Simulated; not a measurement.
# K2Al2Si2O8, PBE: a self-consistent calculation at fixed positions

Program: an electronic-structure code (development build), plane waves with its own PAW datasets. The cell is strained, with displaced atoms. It was generated, and needn't be a real material.

## Input

Lengths are in Å, energies in eV and positions fractional. Keys for the starting density, mixing and convergence are left out.

```yaml
crystal:
  lattice:
    - [5.13761, 0.020803, -0.047693]
    - [-2.550789, 4.462886, -0.001979]
    - [-0.080426, -0.050287, 8.613991]
  atoms:
    - { symbol: K, position: [0.981102, 0.988182, 0.243079] }
    - { symbol: K, position: [0.009048, 0.014959, 0.751646] }
    - { symbol: Al, position: [0.343172, 0.683799, 0.067275] }
    - { symbol: Al, position: [0.66585, 0.308052, 0.556924] }
    - { symbol: Si, position: [0.357493, 0.67726, 0.444945] }
    - { symbol: Si, position: [0.693349, 0.358236, 0.937083] }
    - { symbol: O, position: [0.356502, 0.68132, 0.232121] }
    - { symbol: O, position: [0.678305, 0.327164, 0.740417] }
    - { symbol: O, position: [0.601374, 0.032049, 0.99289] }
    - { symbol: O, position: [0.557788, 0.593398, 0.495548] }
    - { symbol: O, position: [0.988537, 0.589042, 0.004409] }
    - { symbol: O, position: [0.393226, 0.9683, 0.492061] }
    - { symbol: O, position: [0.386523, 0.380841, 0.994435] }
    - { symbol: O, position: [0.993057, 0.39958, 0.499723] }
kpoints:
  mp_grid: { grid: [4, 4, 2], shift: [0.0, 0.5, 0.5] }
magnetization:
  spin_polarized: false
scf:
  occupations: { method: fermi_dirac }
  lower_state_search: "off"
hamiltonian:
  pseudopotentials: { kind: paw }
  xc: pbe
basis:
  ecutwfc: 420
```

## Result

- Free energy: -9974.2398 eV per cell, -712.4457 eV per atom (its zero depends on the PAW datasets)
- Energy extrapolated to zero smearing: -9974.2398 eV per cell
- Valence electrons: 80
- k-points at the start of the run: 16
- Spin: not polarised

Electrons near each atom are the smooth valence density's integral over a sphere (radii in Å: K 1.40, Al 1.40, Si 1.40, O 0.95). The spheres may overlap, only waves up to 11 Å⁻¹ are summed, and the values aren't ionic charges.

| Atom | Electrons |
|---|---|
| K 1 | 7.83 |
| K 2 | 7.83 |
| Al 3 | 6.16 |
| Al 4 | 5.68 |
| Si 5 | 8.39 |
| Si 6 | 7.54 |
| O 7 | 5.99 |
| O 8 | 5.95 |
| O 9 | 5.95 |
| O 10 | 6.10 |
| O 11 | 6.03 |
| O 12 | 6.06 |
| O 13 | 5.83 |
| O 14 | 5.90 |

Long-wave Fourier components of the smooth valence density, as the integral over the cell of the density times exp(-iG·r), in electrons:

| h k l | d, Å | Re | Im |
|---|---|---|---|
| 0 0 1 | 8.612 | 0.71 | -0.13 |
| 0 1 0 | 4.473 | -1.55 | -0.84 |
| 1 0 0 | 4.470 | -2.80 | 0.22 |
| 1 -1 0 | 4.439 | -3.74 | 1.91 |
| 0 0 2 | 4.306 | 13.1 | -0.06 |
| 1 0 -1 | 4.003 | 10.9 | 0.48 |
| 0 1 -1 | 3.988 | -12.3 | -2.48 |
| 1 -1 -1 | 3.963 | -9.96 | -2.57 |
| 0 1 1 | 3.951 | 12.8 | -3.03 |
| 1 0 1 | 3.932 | -8.27 | 2.60 |
| 1 -1 1 | 3.930 | 10.8 | -3.82 |
| 1 0 -2 | 3.136 | -12.4 | -0.61 |
| 0 1 -2 | 3.120 | -14.0 | -1.32 |
| 1 -1 -2 | 3.107 | -13.9 | -0.40 |

This state isn't known to be the ground state.
